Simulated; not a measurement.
# O2Pa, r2SCAN: a self-consistent calculation at fixed positions

Program: an electronic-structure code (development build), plane waves with its own PAW datasets. The cell is a crystal's, with a point defect. It was generated, and needn't be a real material.

## Input

Lengths are in Å, energies in eV and positions fractional. Keys for the starting density, mixing and convergence are left out.

```yaml
crystal:
  lattice:
    - [-0.020489, 2.852123, 2.852217]
    - [2.794895, 0.055095, 2.776633]
    - [2.759242, 2.740887, 0.090748]
  atoms:
    - { symbol: O, position: [0.97417, 0.913261, 0.041587] }
    - { symbol: Pa, position: [0.354824, 0.219583, 0.179659] }
    - { symbol: O, position: [0.747465, 0.79947, 0.746039] }
kpoints:
  mp_grid: { grid: [6, 6, 6], shift: [0.5, 0.0, 0.5] }
magnetization:
  spin_polarized: true
scf:
  occupations: { method: fermi_dirac }
hamiltonian:
  pseudopotentials: { kind: paw }
  xc: r2scan
basis:
  ecutwfc: 500
```

## Result

- Free energy: -14797.4193 eV per cell, -4932.4731 eV per atom (its zero depends on the PAW datasets)
- Energy extrapolated to zero smearing: -14797.4004 eV per cell
- Valence electrons: 25
- k-points at the start of the run: 108
- Spin: collinear
- Total spin moment of the cell: about 1.0 μB

Electrons near each atom are the smooth valence density's integral over a sphere (radii in Å: O 0.95, Pa 1.40). The spheres may overlap, only waves up to 11 Å⁻¹ are summed, and the values aren't ionic charges. The spin moments are the program's own, from other spheres that don't overlap.

| Atom | Electrons | Spin moment, μB |
|---|---|---|
| O 1 | 5.82 | -0.04 |
| Pa 2 | 9.72 | 0.51 |
| O 3 | 5.62 | -0.01 |

Long-wave Fourier components of the smooth valence density, as the integral over the cell of the density times exp(-iG·r), in electrons:

| h k l | d, Å | Re | Im |
|---|---|---|---|
| 1 0 0 | 3.284 | 1.24 | 1.27 |
| 1 1 1 | 3.252 | 3.15 | 2.81 |
| 0 1 0 | 3.166 | 6.43 | 1.91 |
| 0 0 1 | 3.112 | 6.50 | -1.07 |
| 0 1 1 | 2.787 | -3.27 | -0.05 |
| 1 1 0 | 2.765 | -4.43 | 5.82 |
| 1 0 1 | 2.765 | -3.96 | 0.27 |
| 2 1 1 | 2.017 | 6.91 | -0.10 |
| 1 -1 0 | 1.983 | 6.65 | -1.35 |
| 1 2 1 | 1.969 | 5.66 | 1.15 |
| 1 0 -1 | 1.957 | 6.34 | -0.15 |
| 1 1 2 | 1.943 | 7.11 | 0.44 |
| 0 1 -1 | 1.899 | 5.91 | 0.80 |
| 2 0 1 | 1.705 | 3.11 | -1.56 |

This state isn't known to be the ground state.
